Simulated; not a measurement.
# Mn2S2, PBE +U with spin-orbit coupling: a self-consistent calculation at fixed positions

Program: an electronic-structure code (development build), plane waves with its own PAW datasets. The cell is a known structure type with other elements put in, then strained and with its atoms displaced. It was generated, and needn't be a real material.

## Input

Lengths are in Å, energies in eV and positions fractional. Keys for the starting density, mixing and convergence are left out.

```yaml
crystal:
  lattice:
    - [3.792092, -0.008138, -0.013096]
    - [-1.903094, 3.280772, 0.05813]
    - [-0.021381, 0.097238, 6.247567]
  atoms:
    - { symbol: Mn, position: [0.321885, 0.666582, 0.993562], spin: 4.5, spin_axis: [-0.00342, 0.01556, 0.99987] }
    - { symbol: Mn, position: [0.665516, 0.329801, 0.494527], spin: -4.5, spin_axis: [-0.00342, 0.01556, 0.99987] }
    - { symbol: S, position: [0.29035, 0.651644, 0.373335] }
    - { symbol: S, position: [0.672112, 0.318177, 0.88754] }
kpoints:
  mp_grid: { grid: [6, 6, 3], shift: [0.5, 0.5, 0.5] }
magnetization:
  noncollinear: true
  spin_orbit: true
scf:
  occupations: { method: fermi_dirac }
hamiltonian:
  pseudopotentials: { kind: paw_fr }
  xc: pbe
  hubbard:
    projectors: all-electron-ortho-atomic
    sites: [{ species: Mn, l: d, u_eff: 5.91 }]
basis:
  ecutwfc: 420
```

## Result

- Free energy: -9601.1942 eV per cell, -2400.2985 eV per atom (its zero depends on the PAW datasets)
- Energy extrapolated to zero smearing: -9601.1942 eV per cell
- Valence electrons: 42
- k-points at the start of the run: 108
- Spin: spinor wavefunctions
- Total spin moment of the cell: about (0.0, 0.0, 0.0) μB

Electrons near each atom are the smooth valence density's integral over a sphere (radii in Å: Mn 1.40, S 1.32). The spheres may overlap, only waves up to 11 Å⁻¹ are summed, and the values aren't ionic charges. The spin moments are the program's own, under a smooth weight round each atom that overlaps its neighbours', so an atom can show some of a neighbour's spin and they needn't add up to the total.

| Atom | Electrons | Spin moment (x, y, z), μB |
|---|---|---|
| Mn 1 | 14.40 | -0.02, 0.07, 4.17 |
| Mn 2 | 14.29 | 0.02, -0.07, -4.19 |
| S 3 | 5.70 | 0.00, 0.00, -0.15 |
| S 4 | 5.71 | 0.00, 0.00, 0.19 |

Eigenvalues of the Hubbard occupation matrices (spin and orbital together):

- Mn 1 3d: 0.03 0.03 0.07 0.08 0.10 0.99 0.99 0.99 0.99 0.99
- Mn 2 3d: 0.03 0.03 0.07 0.07 0.09 0.99 0.99 0.99 0.99 0.99

Long-wave Fourier components of the smooth valence density, as its integral over the cell times exp(-iG·r), in electrons:

| h k l | d, Å | Re | Im |
|---|---|---|---|
| 0 0 1 | 6.245 | 0.31 | -0.25 |
| 1 -1 0 | 3.288 | -15.6 | -0.41 |
| 1 0 0 | 3.276 | -12.4 | -0.68 |
| 0 1 0 | 3.276 | -13.7 | -0.42 |
| 0 0 2 | 3.123 | 21.4 | 7.35 |
| 0 1 1 | 2.939 | 2.46 | 14.7 |
| 1 -1 -1 | 2.935 | -2.65 | 14.0 |
| 1 0 1 | 2.913 | -2.36 | -14.7 |
| 1 0 -1 | 2.889 | 2.77 | -14.0 |
| 1 -1 1 | 2.884 | 1.53 | 14.2 |
| 0 1 -1 | 2.864 | -2.23 | 14.0 |
| 0 1 2 | 2.296 | -8.43 | -2.35 |
| 1 -1 -2 | 2.289 | -9.26 | 1.98 |
| 1 0 2 | 2.271 | -7.84 | -1.64 |

This state isn't known to be the ground state.
